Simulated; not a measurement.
# Li4C2N6, r2SCAN: a self-consistent calculation at fixed positions

Program: an electronic-structure code (development build), plane waves with its own PAW datasets. The cell is a known structure type with other elements put in, at an estimated volume. It was generated, and needn't be a real material.

## Input

Lengths are in Å, energies in eV and positions fractional. Keys for the starting density, mixing and convergence are left out.

```yaml
crystal:
  lattice:
    - [4.210334, 2.504502, 0.0]
    - [4.210334, -2.504502, 0.0]
    - [2.621606, 0.0, -5.665881]
  atoms:
    - { symbol: Li, position: [0.6449, 0.7481, 0.1656] }
    - { symbol: Li, position: [0.2519, 0.3551, 0.3344] }
    - { symbol: Li, position: [0.3551, 0.2519, 0.8344] }
    - { symbol: Li, position: [0.7481, 0.6449, 0.6656] }
    - { symbol: C, position: [0.0657, 0.9343, 0.75] }
    - { symbol: C, position: [0.9343, 0.0657, 0.25] }
    - { symbol: "N", position: [0.3213, 0.6787, 0.75] }
    - { symbol: "N", position: [0.6787, 0.3213, 0.25] }
    - { symbol: "N", position: [0.0824, 0.2094, 0.6873] }
    - { symbol: "N", position: [0.7906, 0.9176, 0.8127] }
    - { symbol: "N", position: [0.9176, 0.7906, 0.3127] }
    - { symbol: "N", position: [0.2094, 0.0824, 0.1873] }
kpoints:
  mp_grid: { grid: [4, 4, 3], shift: [0.0, 0.0, 0.0] }
magnetization:
  spin_polarized: false
scf:
  occupations: { method: fermi_dirac }
  lower_state_search: "off"
hamiltonian:
  pseudopotentials: { kind: paw }
  xc: r2scan
basis:
  ecutwfc: 500
```

## Result

- Free energy: -3628.8215 eV per cell, -302.4018 eV per atom (its zero depends on the PAW datasets)
- Energy extrapolated to zero smearing: -3628.7037 eV per cell
- Valence electrons: 50
- k-points at the start of the run: 17
- Spin: not polarised

Electrons near each atom are the smooth valence density's integral over a sphere (radii in Å: Li 1.40, C 1.06, N 1.02). The spheres may overlap, only waves up to 11 Å⁻¹ are summed, and the values aren't ionic charges.

| Atom | Electrons |
|---|---|
| Li 1 | 3.67 |
| Li 2 | 3.67 |
| Li 3 | 3.67 |
| Li 4 | 3.67 |
| C 5 | 5.82 |
| C 6 | 5.82 |
| N 7 | 5.12 |
| N 8 | 5.12 |
| N 9 | 5.11 |
| N 10 | 5.11 |
| N 11 | 5.11 |
| N 12 | 5.11 |

Long-wave Fourier components of the smooth valence density, as its integral over the cell times exp(-iG·r), in electrons:

| h k l | d, Å | Re | Im |
|---|---|---|---|
| 0 1 0 | 4.189 | 7.94 | 0.00 |
| 1 0 0 | 4.189 | 7.94 | 0.00 |
| 1 1 0 | 3.821 | 2.31 | 0.00 |
| 0 1 1 | 3.814 | -1.78 | 0.00 |
| 1 0 1 | 3.814 | 1.78 | 0.00 |
| 0 1 -1 | 3.050 | 7.07 | 0.00 |
| 1 0 -1 | 3.050 | -7.07 | 0.00 |
| 1 1 2 | 2.942 | -18.7 | 0.00 |
| 0 0 2 | 2.833 | -23.1 | 0.00 |
| 0 1 2 | 2.646 | -5.20 | 0.00 |
| 1 0 2 | 2.646 | -5.20 | 0.00 |
| 1 -1 0 | 2.505 | 12.3 | 0.00 |
| 1 2 1 | 2.448 | -11.7 | 0.00 |
| 2 1 1 | 2.448 | 11.7 | 0.00 |

This state isn't known to be the ground state.
